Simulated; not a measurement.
# LuNi2N4, RPBE: a self-consistent calculation at fixed positions

Program: an electronic-structure code (development build), plane waves with its own PAW datasets. The cell is a known structure type with other elements put in, at an estimated volume. It was generated, and needn't be a real material.

## Input

Lengths are in Å, energies in eV and positions fractional. Keys for the starting density, mixing and convergence are left out.

```yaml
crystal:
  lattice:
    - [3.428114, 0.0, 0.0]
    - [-1.714057, 2.968837, 0.0]
    - [0.0, -1.979221, 8.396091]
  atoms:
    - { symbol: Lu, position: [0.0, 0.0, 0.0] }
    - { symbol: Ni, position: [0.21518, 0.43036, 0.64554] }
    - { symbol: Ni, position: [0.78482, 0.56964, 0.35446] }
    - { symbol: "N", position: [0.1281, 0.2562, 0.3843] }
    - { symbol: "N", position: [0.8719, 0.7438, 0.6157] }
    - { symbol: "N", position: [0.2926, 0.5852, 0.8778] }
    - { symbol: "N", position: [0.7074, 0.4148, 0.1222] }
kpoints:
  mp_grid: { grid: [6, 6, 2], shift: [0.0, 0.0, 0.5] }
magnetization:
  spin_polarized: false
scf:
  occupations: { method: cold, width: 0.0706 }
  lower_state_search: "off"
hamiltonian:
  pseudopotentials: { kind: paw }
  xc: rpbe
basis:
  ecutwfc: 420
```

## Result

- Free energy: -27973.5071 eV per cell, -3996.2153 eV per atom (its zero depends on the PAW datasets)
- Energy extrapolated to zero smearing: -27973.5042 eV per cell
- Valence electrons: 81
- k-points at the start of the run: 21
- Spin: not polarised

Electrons near each atom are the smooth valence density's integral over a sphere (radii in Å: Lu 1.40, Ni 1.38, N 1.02). The spheres may overlap, only waves up to 11 Å⁻¹ are summed, and the values aren't ionic charges.

| Atom | Electrons |
|---|---|
| Lu 1 | 23.33 |
| Ni 2 | 17.91 |
| Ni 3 | 17.91 |
| N 4 | 4.63 |
| N 5 | 4.63 |
| N 6 | 4.80 |
| N 7 | 4.80 |

Long-wave Fourier components of the smooth valence density, as its integral over the cell times exp(-iG·r), in electrons:

| h k l | d, Å | Re | Im |
|---|---|---|---|
| 0 0 1 | 8.396 | 2.32 | 0.00 |
| 0 0 2 | 4.198 | 13.6 | 0.00 |
| 0 1 -1 | 2.948 | 25.6 | 0.00 |
| 1 0 0 | 2.948 | 25.6 | 0.00 |
| 1 -1 0 | 2.948 | 25.6 | 0.00 |
| 0 1 0 | 2.890 | -13.1 | 0.00 |
| 1 0 -1 | 2.890 | -13.1 | 0.00 |
| 1 -1 1 | 2.890 | -13.1 | 0.00 |
| 0 0 3 | 2.799 | 39.8 | 0.00 |
| 0 1 -2 | 2.685 | 29.3 | 0.00 |
| 1 0 1 | 2.685 | 29.3 | 0.00 |
| 1 -1 -1 | 2.685 | 29.3 | 0.00 |
| 0 1 1 | 2.558 | 28.2 | 0.00 |
| 1 0 -2 | 2.558 | 28.2 | 0.00 |

This state isn't known to be the ground state.
